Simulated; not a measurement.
# BaTe2La, PBE: a self-consistent calculation at fixed positions

Program: an electronic-structure code (development build), plane waves with its own PAW datasets. The cell is a known structure type with other elements put in, then strained and with its atoms displaced. It was generated, and needn't be a real material.

## Input

Lengths are in Å, energies in eV and positions fractional. Keys for the starting density, mixing and convergence are left out.

```yaml
crystal:
  lattice:
    - [2.415041, 3.877011, -0.031658]
    - [-2.461269, 3.903701, -0.04564]
    - [-2.421478, 1.232306, 8.175266]
  atoms:
    - { symbol: Ba, position: [0.556961, 0.914433, 0.515938] }
    - { symbol: Te, position: [0.259362, 0.466749, 0.778852] }
    - { symbol: Te, position: [0.834709, 0.565427, 0.20331] }
    - { symbol: La, position: [0.985259, 0.069266, 0.005075] }
kpoints:
  mp_grid: { grid: [5, 5, 3], shift: [0.5, 0.0, 0.0] }
magnetization:
  spin_polarized: false
scf:
  occupations: { method: fermi_dirac }
  lower_state_search: "off"
hamiltonian:
  pseudopotentials: { kind: paw }
  xc: pbe
basis:
  ecutwfc: 420
```

## Result

- Free energy: -26165.3070 eV per cell, -6541.3267 eV per atom (its zero depends on the PAW datasets)
- Energy extrapolated to zero smearing: -26165.2663 eV per cell
- Valence electrons: 53
- k-points at the start of the run: 38
- Spin: not polarised

Electrons near each atom are the smooth valence density's integral over a sphere (radii in Å: Ba 1.40, Te 1.40, La 1.40). The spheres may overlap, only waves up to 11 Å⁻¹ are summed, and the values aren't ionic charges.

| Atom | Electrons |
|---|---|
| Ba 1 | 7.36 |
| Te 2 | 14.24 |
| Te 3 | 14.27 |
| La 4 | 8.26 |

Long-wave Fourier components of the smooth valence density, as its integral over the cell times exp(-iG·r), in electrons:

| h k l | d, Å | Re | Im |
|---|---|---|---|
| 0 0 1 | 8.194 | 7.97 | 0.94 |
| 0 0 2 | 4.097 | -9.70 | -3.83 |
| 0 1 1 | 4.085 | 2.31 | -5.08 |
| 1 0 0 | 4.051 | 6.36 | 0.81 |
| 0 1 0 | 3.953 | -12.3 | 2.38 |
| 1 0 -1 | 3.905 | -8.63 | 6.51 |
| 1 1 0 | 3.853 | -10.5 | 1.79 |
| 1 1 1 | 3.688 | -10.2 | 5.46 |
| 0 1 2 | 3.417 | 29.0 | -0.71 |
| 1 0 1 | 3.408 | 29.0 | -6.50 |
| 1 1 -1 | 3.316 | 21.3 | -6.65 |
| 0 1 -1 | 3.196 | -9.22 | -2.43 |
| 1 0 -2 | 3.162 | -11.2 | 6.38 |
| 1 1 2 | 3.022 | 1.60 | -1.93 |

This state isn't known to be the ground state.
